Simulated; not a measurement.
# Lu7Te2F2, revPBE: a self-consistent calculation at fixed positions

Program: an electronic-structure code (development build), plane waves with its own PAW datasets. The cell is a known structure type with other elements put in, then strained and with its atoms displaced. It was generated, and needn't be a real material.

## Input

Lengths are in Å, energies in eV and positions fractional. Keys for the starting density, mixing and convergence are left out.

```yaml
crystal:
  lattice:
    - [-1.782551, 7.52569, 4.578169]
    - [3.864431, 0.060328, 0.026062]
    - [2.018483, 7.611568, -4.619246]
  atoms:
    - { symbol: Lu, position: [0.019565, 0.972467, 3.9e-05] }
    - { symbol: Te, position: [0.269974, 0.752007, 0.728235] }
    - { symbol: Lu, position: [0.918505, 0.250376, 0.377573] }
    - { symbol: Lu, position: [0.620409, 0.253928, 0.098532] }
    - { symbol: F, position: [0.703166, 0.947403, 0.821607] }
    - { symbol: F, position: [0.158621, 0.935013, 0.307041] }
    - { symbol: Lu, position: [0.314666, 0.637611, 0.057683] }
    - { symbol: Lu, position: [0.938287, 0.636387, 0.693715] }
    - { symbol: Lu, position: [0.271068, 0.447461, 0.456182] }
    - { symbol: Lu, position: [0.54978, 0.393789, 0.700335] }
    - { symbol: Te, position: [0.646697, 0.678321, 0.338335] }
kpoints:
  mp_grid: { grid: [3, 5, 3], shift: [0.5, 0.5, 0.5] }
magnetization:
  spin_polarized: false
scf:
  occupations: { method: fermi_dirac }
  lower_state_search: "off"
hamiltonian:
  pseudopotentials: { kind: paw }
  xc: revpbe
basis:
  ecutwfc: 420
```

## Result

- Free energy: -118784.8064 eV per cell, -10798.6188 eV per atom (its zero depends on the PAW datasets)
- Energy extrapolated to zero smearing: -118784.6445 eV per cell
- Valence electrons: 221
- k-points at the start of the run: 23
- Spin: not polarised

Electrons near each atom are the smooth valence density's integral over a sphere (radii in Å: Lu 1.40, Te 1.40, F 0.96). The spheres may overlap, only waves up to 11 Å⁻¹ are summed, and the values aren't ionic charges.

| Atom | Electrons |
|---|---|
| Lu 1 | 22.80 |
| Te 2 | 14.30 |
| Lu 3 | 22.78 |
| Lu 4 | 22.82 |
| F 5 | 6.63 |
| F 6 | 6.64 |
| Lu 7 | 22.81 |
| Lu 8 | 22.81 |
| Lu 9 | 22.86 |
| Lu 10 | 22.83 |
| Te 11 | 14.31 |

Long-wave Fourier components of the smooth valence density, as its integral over the cell times exp(-iG·r), in electrons:

| h k l | d, Å | Re | Im |
|---|---|---|---|
| 0 0 1 | 7.896 | 0.58 | 1.52 |
| 1 0 0 | 7.855 | 4.70 | -6.05 |
| 1 0 1 | 7.566 | -7.43 | -0.99 |
| 1 0 -1 | 4.611 | -8.09 | 0.62 |
| 1 0 2 | 4.436 | 9.39 | -3.01 |
| 2 0 1 | 4.415 | 0.66 | 0.22 |
| 0 0 2 | 3.948 | 3.03 | -10.3 |
| 2 0 0 | 3.928 | 6.38 | -2.83 |
| 2 0 2 | 3.783 | -22.2 | -3.81 |
| 0 1 1 | 3.771 | 11.1 | 0.68 |
| 1 -1 0 | 3.715 | 1.76 | 0.69 |
| 0 1 0 | 3.580 | -32.8 | 0.96 |
| 1 -1 -1 | 3.546 | -42.2 | -13.4 |
| 1 1 1 | 3.270 | 15.9 | 2.78 |

This state isn't known to be the ground state.
